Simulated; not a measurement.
# SrSe, ωPBEh: a self-consistent calculation at fixed positions

Program: an electronic-structure code (development build), plane waves with its own PAW datasets. The cell is a known structure type with other elements put in, at an estimated volume. It was generated, and needn't be a real material.

## Input

Lengths are in Å, energies in eV and positions fractional. Keys for the starting density, mixing and convergence are left out.

```yaml
crystal:
  lattice:
    - [0.0, 3.175982, 3.175982]
    - [3.175982, 0.0, 3.175982]
    - [3.175982, 3.175982, 0.0]
  atoms:
    - { symbol: Sr, position: [0.0, 0.0, 0.0] }
    - { symbol: Se, position: [0.5, 0.5, 0.5] }
kpoints:
  mp_grid: { grid: [3, 3, 3], shift: [0, 0, 0] }
magnetization:
  spin_polarized: false
scf:
  occupations: { method: fermi_dirac }
hamiltonian:
  pseudopotentials: { kind: paw }
  xc: wpbeh
basis:
  ecutwfc: 420
```

## Result

The hybrid ran on the mesh above. Its free energy and density were then corrected to a 5×5×5 mesh, by adding the change that a PBE run showed between the two meshes.

- Free energy: -9020.5622 eV per cell, -4510.2811 eV per atom (its zero depends on the PAW datasets)
- Valence electrons: 26
- k-points at the start of the run: 4
- Spin: not polarised

Electrons near each atom are the smooth valence density's integral over a sphere (radii in Å: Sr 1.40, Se 1.40). The spheres may overlap, only waves up to 11 Å⁻¹ are summed, and the values aren't ionic charges.

| Atom | Electrons |
|---|---|
| Sr 1 | 8.00 |
| Se 2 | 15.11 |

Long-wave Fourier components of the smooth valence density, as its integral over the cell times exp(-iG·r), in electrons:

| h k l | d, Å | Re | Im |
|---|---|---|---|
| 1 1 1 | 3.667 | -6.68 | 0.00 |
| 0 0 1 | 3.667 | -6.68 | 0.00 |
| 0 1 0 | 3.667 | -6.68 | 0.00 |
| 1 0 0 | 3.667 | -6.68 | 0.00 |
| 0 1 1 | 3.176 | 16.3 | 0.00 |
| 1 0 1 | 3.176 | 16.3 | 0.00 |
| 1 1 0 | 3.176 | 16.3 | 0.00 |
| 1 1 2 | 2.246 | 11.6 | 0.00 |
| 1 2 1 | 2.246 | 11.6 | 0.00 |
| 1 -1 0 | 2.246 | 11.6 | 0.00 |
| 2 1 1 | 2.246 | 11.6 | 0.00 |
| 0 1 -1 | 2.246 | 11.6 | 0.00 |
| 1 0 -1 | 2.246 | 11.6 | 0.00 |
| 2 2 1 | 1.915 | -5.27 | 0.00 |

This state isn't known to be the ground state.
